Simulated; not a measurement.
# Pb4F3Br4, a composed functional: a self-consistent calculation at fixed positions

Program: an electronic-structure code (development build), plane waves with its own PAW datasets. The cell is a crystal's, with a point defect. It was generated, and needn't be a real material.

## Input

Lengths are in Å, energies in eV and positions fractional. Keys for the starting density, mixing and convergence are left out.

```yaml
crystal:
  lattice:
    - [8.274664, 0.019377, 0.076746]
    - [0.009688, 4.192677, 0.030946]
    - [4.20701, 0.06588, 7.729539]
  atoms:
    - { symbol: Pb, position: [0.411975, 0.504807, 0.19398] }
    - { symbol: Pb, position: [0.912461, 0.50223, 0.193021] }
    - { symbol: Pb, position: [0.353427, 0.998408, 0.808507] }
    - { symbol: Pb, position: [0.848163, 0.980878, 0.799662] }
    - { symbol: F, position: [0.997055, 0.000715, 0.008458] }
    - { symbol: F, position: [0.5055, 0.001066, 0.002335] }
    - { symbol: F, position: [0.252533, 0.510165, 0.001371] }
    - { symbol: Br, position: [0.173547, 0.470962, 0.639099] }
    - { symbol: Br, position: [0.677181, 0.502578, 0.645561] }
    - { symbol: Br, position: [0.081545, 0.003734, 0.346944] }
    - { symbol: Br, position: [0.578472, 0.008908, 0.352663] }
kpoints:
  mp_grid: { grid: [3, 4, 3], shift: [0.5, 0.5, 0.0] }
magnetization:
  spin_polarized: false
scf:
  occupations: { method: fermi_dirac }
  lower_state_search: "off"
hamiltonian:
  pseudopotentials: { kind: paw }
  xc: { exchange: { rpbe: 0.57, pbe: 0.43 }, correlation: pbe }
basis:
  ecutwfc: 420
```

## Result

- Free energy: -61242.7343 eV per cell, -5567.5213 eV per atom (its zero depends on the PAW datasets)
- Energy extrapolated to zero smearing: -61242.6834 eV per cell
- Valence electrons: 105
- k-points at the start of the run: 18
- Spin: not polarised

Electrons near each atom are the smooth valence density's integral over a sphere (radii in Å: Pb 1.40, F 0.96, Br 1.40). The spheres may overlap, only waves up to 11 Å⁻¹ are summed, and the values aren't ionic charges.

| Atom | Electrons |
|---|---|
| Pb 1 | 11.76 |
| Pb 2 | 11.77 |
| Pb 3 | 11.73 |
| Pb 4 | 11.77 |
| F 5 | 6.67 |
| F 6 | 6.68 |
| F 7 | 6.68 |
| Br 8 | 6.06 |
| Br 9 | 6.08 |
| Br 10 | 6.07 |
| Br 11 | 6.08 |

Long-wave Fourier components of the smooth valence density, as its integral over the cell times exp(-iG·r), in electrons:

| h k l | d, Å | Re | Im |
|---|---|---|---|
| 0 0 1 | 7.690 | 22.2 | -0.79 |
| 1 0 1 | 7.342 | -1.33 | -7.12 |
| 1 0 0 | 7.231 | -0.32 | -6.20 |
| 1 0 2 | 4.394 | 0.08 | -8.27 |
| 1 0 -1 | 4.322 | 0.24 | -5.75 |
| 0 1 0 | 4.192 | 6.20 | 0.90 |
| 2 0 1 | 4.137 | 6.08 | -0.90 |
| 0 0 2 | 3.845 | -14.3 | -1.58 |
| 0 1 1 | 3.704 | 5.51 | 21.9 |
| 2 0 2 | 3.671 | 3.55 | -22.4 |
| 0 1 -1 | 3.658 | 6.43 | -19.0 |
| 1 1 1 | 3.658 | 0.11 | 4.31 |
| 1 -1 0 | 3.632 | 0.69 | 6.03 |
| 1 -1 1 | 3.624 | -0.46 | 6.51 |

This state isn't known to be the ground state.
